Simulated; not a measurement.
# F6TiAg, a composed functional: a self-consistent calculation at fixed positions

Program: an electronic-structure code (development build), plane waves with its own PAW datasets. The cell is strained, with displaced atoms. It was generated, and needn't be a real material.

## Input

Lengths are in Å, energies in eV and positions fractional. Keys for the starting density, mixing and convergence are left out.

```yaml
crystal:
  lattice:
    - [5.497119, -0.047749, -0.166514]
    - [-2.662958, 4.426912, -0.039234]
    - [-0.261723, -3.034159, 5.146916]
  atoms:
    - { symbol: F, position: [0.577114, 0.45298, 0.731823] }
    - { symbol: F, position: [0.412638, 0.558688, 0.274895] }
    - { symbol: Ti, position: [0.492608, 0.97804, 0.494075] }
    - { symbol: F, position: [0.270881, 0.888857, 0.733195] }
    - { symbol: F, position: [0.727279, 0.116206, 0.264731] }
    - { symbol: F, position: [0.862791, 0.13581, 0.723338] }
    - { symbol: F, position: [0.142397, 0.878322, 0.270222] }
    - { symbol: Ag, position: [0.998473, 0.01787, 0.015977] }
kpoints:
  mp_grid: { grid: [3, 3, 2], shift: [0, 0, 0] }
magnetization:
  spin_polarized: false
scf:
  occupations: { method: cold, width: 0.0107 }
hamiltonian:
  pseudopotentials: { kind: paw }
  xc:
    exchange: pbe
    correlation: pbe
    exx: { coeff: 0.44, omega: 0.145 }
basis:
  ecutwfc: 420
```

## Result

The hybrid ran on the mesh above. Its free energy and density were then corrected to a 4×5×4 mesh, by adding the change that a PBE run showed between the two meshes.

- Free energy: -14944.9745 eV per cell, -1868.1218 eV per atom (its zero depends on the PAW datasets)
- Valence electrons: 73
- k-points at the start of the run: 10
- Spin: not polarised

Electrons near each atom are the smooth valence density's integral over a sphere (radii in Å: F 0.96, Ti 1.40, Ag 1.40). The spheres may overlap, only waves up to 11 Å⁻¹ are summed, and the values aren't ionic charges.

| Atom | Electrons |
|---|---|
| F 1 | 6.71 |
| F 2 | 6.80 |
| Ti 3 | 11.57 |
| F 4 | 6.73 |
| F 5 | 6.74 |
| F 6 | 6.75 |
| F 7 | 6.75 |
| Ag 8 | 17.64 |

Long-wave Fourier components of the smooth valence density, as the integral over the cell of the density times exp(-iG·r), in electrons:

| h k l | d, Å | Re | Im |
|---|---|---|---|
| 0 0 1 | 5.052 | 1.66 | -1.89 |
| 1 -1 0 | 4.478 | 3.70 | 2.94 |
| 1 0 0 | 4.363 | 1.90 | -0.71 |
| 0 1 -1 | 4.280 | 1.10 | -0.42 |
| 1 0 -1 | 4.137 | 26.7 | 1.84 |
| 1 -1 1 | 3.897 | 27.7 | -0.03 |
| 0 1 0 | 3.729 | 28.1 | -0.60 |
| 1 -1 -1 | 2.985 | 14.4 | 1.00 |
| 0 1 -2 | 2.941 | 15.5 | 2.29 |
| 1 0 1 | 2.828 | 16.2 | -0.51 |
| 2 -1 0 | 2.743 | 1.40 | 0.76 |
| 1 0 -2 | 2.647 | 6.97 | 3.55 |
| 1 1 -1 | 2.596 | 4.49 | 1.05 |
| 1 -2 1 | 2.578 | 4.77 | -0.82 |

This state isn't known to be the ground state.
